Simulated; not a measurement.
# RbIO3, r2SCAN0: a self-consistent calculation at fixed positions

Program: an electronic-structure code (development build), plane waves with its own PAW datasets. The cell is strained, with displaced atoms. It was generated, and needn't be a real material.

## Input

Lengths are in Å, energies in eV and positions fractional. Keys for the starting density, mixing and convergence are left out.

```yaml
crystal:
  lattice:
    - [4.37172, -0.0868, 0.04942]
    - [-0.0868, 4.48373, -0.231211]
    - [0.04942, -0.231211, 4.585899]
  atoms:
    - { symbol: Rb, position: [0.991579, 0.992235, 0.008346] }
    - { symbol: I, position: [0.504819, 0.518459, 0.497968] }
    - { symbol: O, position: [0.531356, 0.516667, 0.988021] }
    - { symbol: O, position: [0.008879, 0.516565, 0.49581] }
    - { symbol: O, position: [0.517713, 0.023841, 0.489241] }
kpoints:
  mp_grid: { grid: [3, 3, 2], shift: [0, 0, 0] }
magnetization:
  spin_polarized: false
scf:
  occupations: { method: fermi_dirac, width: 0.0176 }
hamiltonian:
  pseudopotentials: { kind: paw }
  xc: r2scan0
basis:
  ecutwfc: 500
```

## Result

The hybrid ran on the mesh above. Its free energy and density were then corrected to a 4×4×4 mesh, by adding the change that an r2SCAN run showed between the two meshes.

- Free energy: -12503.7521 eV per cell, -2500.7504 eV per atom (its zero depends on the PAW datasets)
- Valence electrons: 44
- k-points at the start of the run: 10
- Spin: not polarised

Electrons near each atom are the smooth valence density's integral over a sphere (radii in Å: Rb 1.40, I 1.40, O 0.95). The spheres may overlap, only waves up to 11 Å⁻¹ are summed, and the values aren't ionic charges.

| Atom | Electrons |
|---|---|
| Rb 1 | 7.47 |
| I 2 | 14.63 |
| O 3 | 5.51 |
| O 4 | 5.57 |
| O 5 | 5.54 |

Long-wave Fourier components of the smooth valence density, as the integral over the cell of the density times exp(-iG·r), in electrons:

| h k l | d, Å | Re | Im |
|---|---|---|---|
| 0 0 1 | 4.567 | -11.9 | -0.58 |
| 0 1 0 | 4.464 | -11.7 | 2.06 |
| 1 0 0 | 4.369 | -11.6 | 2.03 |
| 0 1 -1 | 3.367 | 10.5 | 0.41 |
| 1 0 1 | 3.188 | 10.0 | 0.33 |
| 1 -1 0 | 3.183 | 9.92 | 0.07 |
| 1 0 -1 | 3.127 | 9.92 | 0.83 |
| 1 1 0 | 3.065 | 9.49 | -0.45 |
| 0 1 1 | 3.042 | 9.49 | -0.88 |
| 1 -1 1 | 2.723 | 7.18 | -0.38 |
| 1 1 -1 | 2.614 | 6.29 | -1.65 |
| 1 -1 -1 | 2.512 | 6.37 | -1.11 |
| 1 1 1 | 2.482 | 6.17 | -0.85 |
| 0 0 2 | 2.284 | 20.7 | 1.16 |

This state isn't known to be the ground state.
